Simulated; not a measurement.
# BeTaSe4Pb2, r2SCAN: a self-consistent calculation at fixed positions

Program: an electronic-structure code (development build), plane waves with its own PAW datasets. The cell is a crystal's, with a point defect. It was generated, and needn't be a real material.

## Input

Lengths are in Å, energies in eV and positions fractional. Keys for the starting density, mixing and convergence are left out.

```yaml
crystal:
  lattice:
    - [5.12675, 2.867386, 0.235488]
    - [-1.786406, 3.001601, -0.044581]
    - [3.837195, 0.012723, 9.86221]
  atoms:
    - { symbol: Be, position: [0.372731, 0.286912, 0.513801] }
    - { symbol: Ta, position: [0.903322, 0.867032, 0.53216] }
    - { symbol: Se, position: [0.345569, 0.59351, 0.29279] }
    - { symbol: Se, position: [0.851507, 0.195042, 0.324428] }
    - { symbol: Se, position: [0.181273, 0.935633, 0.681685] }
    - { symbol: Se, position: [0.666314, 0.406091, 0.682751] }
    - { symbol: Pb, position: [0.024616, 0.012427, 0.004464] }
    - { symbol: Pb, position: [0.512652, 0.54109, 0.021559] }
kpoints:
  mp_grid: { grid: [4, 5, 2], shift: [0.5, 0.5, 0.0] }
magnetization:
  spin_polarized: false
scf:
  occupations: { method: fermi_dirac }
  lower_state_search: "off"
hamiltonian:
  pseudopotentials: { kind: paw }
  xc: r2scan
basis:
  ecutwfc: 500
```

## Result

- Free energy: -55792.9653 eV per cell, -6974.1207 eV per atom (its zero depends on the PAW datasets)
- Energy extrapolated to zero smearing: -55792.8931 eV per cell
- Valence electrons: 107
- k-points at the start of the run: 20
- Spin: not polarised

Electrons near each atom are the smooth valence density's integral over a sphere (radii in Å: Be 1.31, Ta 1.40, Se 1.40, Pb 1.40). The spheres may overlap, only waves up to 11 Å⁻¹ are summed, and the values aren't ionic charges.

| Atom | Electrons |
|---|---|
| Be 1 | 1.35 |
| Ta 2 | 11.11 |
| Se 3 | 14.94 |
| Se 4 | 14.91 |
| Se 5 | 15.09 |
| Se 6 | 15.31 |
| Pb 7 | 11.91 |
| Pb 8 | 11.98 |

Long-wave Fourier components of the smooth valence density, as its integral over the cell times exp(-iG·r), in electrons:

| h k l | d, Å | Re | Im |
|---|---|---|---|
| 0 0 1 | 9.697 | -11.3 | -0.15 |
| 1 0 1 | 5.733 | -10.4 | -5.45 |
| 1 0 0 | 5.492 | 6.68 | 3.17 |
| 0 0 2 | 4.849 | -6.93 | -9.95 |
| 1 0 2 | 4.519 | 7.60 | 9.24 |
| 1 0 -1 | 4.183 | -6.18 | -8.21 |
| 0 1 -1 | 3.450 | -1.64 | -7.98 |
| 0 1 0 | 3.422 | 0.32 | -0.10 |
| 1 0 3 | 3.356 | 0.29 | 0.95 |
| 0 0 3 | 3.232 | 50.9 | 3.65 |
| 1 0 -2 | 3.125 | 8.63 | 3.24 |
| 0 1 -2 | 3.103 | 3.38 | 10.3 |
| 0 1 1 | 3.042 | -6.05 | 8.76 |
| 1 -1 1 | 3.033 | 50.1 | 9.48 |

This state isn't known to be the ground state.
